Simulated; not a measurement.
# Ag2Hf2Se4, PBE0: a self-consistent calculation at fixed positions

Program: an electronic-structure code (development build), plane waves with its own PAW datasets. The cell is a known structure type with other elements put in, at an estimated volume. It was generated, and needn't be a real material.

## Input

Lengths are in Å, energies in eV and positions fractional. Keys for the starting density, mixing and convergence are left out.

```yaml
crystal:
  lattice:
    - [0.0, 6.065145, 0.0]
    - [6.065145, 0.0, 0.0]
    - [3.032572, 3.032572, -5.507833]
  atoms:
    - { symbol: Ag, position: [0.0, 0.0, 0.0] }
    - { symbol: Ag, position: [0.75, 0.25, 0.5] }
    - { symbol: Hf, position: [0.5, 0.5, 0.0] }
    - { symbol: Hf, position: [0.25, 0.75, 0.5] }
    - { symbol: Se, position: [0.375, 0.4133, 0.75] }
    - { symbol: Se, position: [0.5867, 0.125, 0.25] }
    - { symbol: Se, position: [0.875, 0.8367, 0.75] }
    - { symbol: Se, position: [0.1633, 0.625, 0.25] }
kpoints:
  mp_grid: { grid: [2, 2, 2], shift: [0, 0, 0] }
magnetization:
  spin_polarized: false
scf:
  occupations: { method: fermi_dirac }
hamiltonian:
  pseudopotentials: { kind: paw }
  xc: pbe0
basis:
  ecutwfc: 420
```

## Result

The hybrid ran on the mesh above. Its free energy and density were then corrected to a 4×4×3 mesh, by adding the change that a PBE run showed between the two meshes.

- Free energy: -68510.2825 eV per cell, -8563.7853 eV per atom (its zero depends on the PAW datasets)
- Valence electrons: 154
- k-points at the start of the run: 4
- Spin: not polarised

Electrons near each atom are the smooth valence density's integral over a sphere (radii in Å: Ag 1.40, Hf 1.40, Se 1.40). The spheres may overlap, only waves up to 11 Å⁻¹ are summed, and the values aren't ionic charges.

| Atom | Electrons |
|---|---|
| Ag 1 | 17.99 |
| Ag 2 | 17.99 |
| Hf 3 | 24.31 |
| Hf 4 | 24.31 |
| Se 5 | 15.39 |
| Se 6 | 15.39 |
| Se 7 | 15.39 |
| Se 8 | 15.39 |

Long-wave Fourier components of the smooth valence density, as its integral over the cell times exp(-iG·r), in electrons:

| h k l | d, Å | Re | Im |
|---|---|---|---|
| 0 1 0 | 5.313 | -10.6 | 10.6 |
| 1 0 0 | 5.313 | -10.6 | -10.6 |
| 0 1 1 | 5.313 | -10.6 | -10.6 |
| 1 0 1 | 5.313 | -10.6 | 10.6 |
| 1 1 0 | 3.384 | 64.6 | 45.6 |
| 1 1 2 | 3.384 | 64.6 | -45.6 |
| 1 -1 1 | 3.384 | 64.6 | 45.6 |
| 1 -1 -1 | 3.384 | 64.6 | -45.6 |
| 0 1 2 | 3.141 | -0.98 | 0.98 |
| 0 1 -1 | 3.141 | -0.98 | -0.98 |
| 1 0 2 | 3.141 | -0.98 | -0.98 |
| 1 0 -1 | 3.141 | -0.98 | 0.98 |
| 0 2 1 | 3.033 | 19.1 | 0.00 |
| 2 0 1 | 3.033 | 19.1 | 0.00 |

This state isn't known to be the ground state.
